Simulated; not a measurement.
# Bi4O10Ge2, PBE: a self-consistent calculation at fixed positions

Program: an electronic-structure code (development build), plane waves with its own PAW datasets. The cell is strained, with displaced atoms. It was generated, and needn't be a real material.

## Input

Lengths are in Å, energies in eV and positions fractional. Keys for the starting density, mixing and convergence are left out.

```yaml
crystal:
  lattice:
    - [0.029184, 5.464346, -0.005143]
    - [7.872095, -2.690554, -0.004239]
    - [0.004674, 0.005033, -5.379488]
  atoms:
    - { symbol: Bi, position: [0.390173, 0.331491, 0.730006] }
    - { symbol: Bi, position: [0.625305, 0.656608, 0.217979] }
    - { symbol: Bi, position: [0.035073, 0.65432, 0.717686] }
    - { symbol: Bi, position: [0.879547, 0.332786, 0.290976] }
    - { symbol: O, position: [0.577075, 0.009862, 0.449263] }
    - { symbol: O, position: [0.427122, 0.033431, 0.988244] }
    - { symbol: O, position: [0.24717, 0.203465, 0.340758] }
    - { symbol: O, position: [0.705668, 0.771699, 0.801953] }
    - { symbol: O, position: [0.036107, 0.787983, 0.353481] }
    - { symbol: O, position: [0.962829, 0.205509, 0.817487] }
    - { symbol: Ge, position: [0.731344, 0.019222, 0.786748] }
    - { symbol: Ge, position: [0.337132, 0.012579, 0.254359] }
    - { symbol: O, position: [0.746922, 0.506558, 0.521042] }
    - { symbol: O, position: [0.232395, 0.500341, 0.019646] }
    - { symbol: O, position: [0.202794, 0.496144, 0.525023] }
    - { symbol: O, position: [0.746701, 0.502572, 0.011254] }
kpoints:
  mp_grid: { grid: [4, 3, 4], shift: [0.5, 0.0, 0.0] }
magnetization:
  spin_polarized: false
scf:
  occupations: { method: fermi_dirac }
  lower_state_search: "off"
hamiltonian:
  pseudopotentials: { kind: paw }
  xc: pbe
basis:
  ecutwfc: 420
```

## Result

- Free energy: -63841.7361 eV per cell, -3990.1085 eV per atom (its zero depends on the PAW datasets)
- Energy extrapolated to zero smearing: -63841.7333 eV per cell
- Valence electrons: 148
- k-points at the start of the run: 24
- Spin: not polarised

Electrons near each atom are the smooth valence density's integral over a sphere (radii in Å: Bi 1.40, O 0.95, Ge 1.40). The spheres may overlap, only waves up to 11 Å⁻¹ are summed, and the values aren't ionic charges.

| Atom | Electrons |
|---|---|
| Bi 1 | 12.69 |
| Bi 2 | 12.92 |
| Bi 3 | 13.05 |
| Bi 4 | 12.70 |
| O 5 | 5.79 |
| O 6 | 5.98 |
| O 7 | 5.63 |
| O 8 | 5.56 |
| O 9 | 5.62 |
| O 10 | 5.75 |
| Ge 11 | 13.76 |
| Ge 12 | 15.45 |
| O 13 | 5.84 |
| O 14 | 5.57 |
| O 15 | 5.71 |
| O 16 | 5.78 |

Long-wave Fourier components of the smooth valence density, as the integral over the cell of the density times exp(-iG·r), in electrons:

| h k l | d, Å | Re | Im |
|---|---|---|---|
| 0 1 0 | 7.886 | -8.70 | -4.65 |
| 0 0 1 | 5.380 | -4.04 | 0.27 |
| 1 0 0 | 5.180 | -3.39 | 7.83 |
| 1 -1 0 | 5.146 | -5.75 | -6.06 |
| 0 1 1 | 4.448 | 3.60 | -0.98 |
| 0 1 -1 | 4.441 | 3.17 | 4.23 |
| 0 2 0 | 3.943 | 15.4 | -10.6 |
| 1 1 0 | 3.809 | -27.6 | 0.77 |
| 1 -2 0 | 3.769 | -23.0 | -0.84 |
| 1 0 1 | 3.736 | -15.0 | 10.6 |
| 1 0 -1 | 3.727 | 1.46 | -2.19 |
| 1 -1 1 | 3.721 | -11.7 | 10.9 |
| 1 -1 -1 | 3.716 | 19.5 | 0.20 |
| 0 2 1 | 3.183 | 6.13 | -7.44 |

This state isn't known to be the ground state.
